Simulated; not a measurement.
# Mo2Sb4, PBE with spin-orbit coupling: a self-consistent calculation at fixed positions

Program: an electronic-structure code (development build), plane waves with its own PAW datasets. The cell is a known structure type with other elements put in, then strained and with its atoms displaced. It was generated, and needn't be a real material.

## Input

Lengths are in Å, energies in eV and positions fractional. Keys for the starting density, mixing and convergence are left out.

```yaml
crystal:
  lattice:
    - [-0.013886, 3.459629, 0.063165]
    - [4.759615, -1.748891, 0.010465]
    - [-0.856194, 1.604205, -7.037279]
  atoms:
    - { symbol: Mo, position: [0.787576, 0.352069, 0.671716], spin: 2, spin_axis: [-0.1178, 0.22071, -0.9682] }
    - { symbol: Mo, position: [0.181977, 0.653207, 0.321362], spin: 2, spin_axis: [-0.1178, 0.22071, -0.9682] }
    - { symbol: Sb, position: [0.160291, 0.248127, 0.00225] }
    - { symbol: Sb, position: [0.869138, 0.735526, 0.06386] }
    - { symbol: Sb, position: [0.656517, 0.819521, 0.585069] }
    - { symbol: Sb, position: [0.423526, 0.251831, 0.381677] }
kpoints:
  mp_grid: { grid: [6, 4, 3], shift: [0.5, 0.0, 0.5] }
magnetization:
  noncollinear: true
  spin_orbit: true
scf:
  occupations: { method: fermi_dirac }
hamiltonian:
  pseudopotentials: { kind: paw_fr }
  xc: pbe
basis:
  ecutwfc: 420
```

## Result

- Free energy: -35858.2957 eV per cell, -5976.3826 eV per atom (its zero depends on the PAW datasets)
- Energy extrapolated to zero smearing: -35858.2445 eV per cell
- Valence electrons: 88
- k-points at the start of the run: 72
- Spin: spinor wavefunctions, with every site's spin moment under 0.01 μB

Electrons near each atom are the smooth valence density's integral over a sphere (radii in Å: Mo 1.40, Sb 1.40). The spheres may overlap, only waves up to 11 Å⁻¹ are summed, and the values aren't ionic charges.

| Atom | Electrons |
|---|---|
| Mo 1 | 12.80 |
| Mo 2 | 13.25 |
| Sb 3 | 13.37 |
| Sb 4 | 13.53 |
| Sb 5 | 13.52 |
| Sb 6 | 13.55 |

Long-wave Fourier components of the smooth valence density, as its integral over the cell times exp(-iG·r), in electrons:

| h k l | d, Å | Re | Im |
|---|---|---|---|
| 0 0 1 | 7.058 | -7.00 | -7.87 |
| 0 1 0 | 4.713 | -8.75 | -0.90 |
| 0 1 -1 | 4.175 | -5.61 | -3.92 |
| 0 1 1 | 3.706 | 6.20 | 1.55 |
| 0 0 2 | 3.529 | 12.0 | -6.75 |
| 1 0 0 | 3.207 | 3.24 | 2.89 |
| 1 -1 1 | 3.183 | 5.33 | -3.75 |
| 1 -1 0 | 3.169 | 7.63 | -4.04 |
| 1 0 1 | 3.099 | 0.84 | -6.50 |
| 0 1 -2 | 3.017 | -5.15 | 2.28 |
| 1 0 -1 | 2.768 | 32.7 | -4.13 |
| 1 -1 2 | 2.692 | 26.4 | -0.50 |
| 1 -1 -1 | 2.667 | 18.3 | 0.79 |
| 0 1 2 | 2.666 | 16.8 | -2.42 |

This state isn't known to be the ground state.
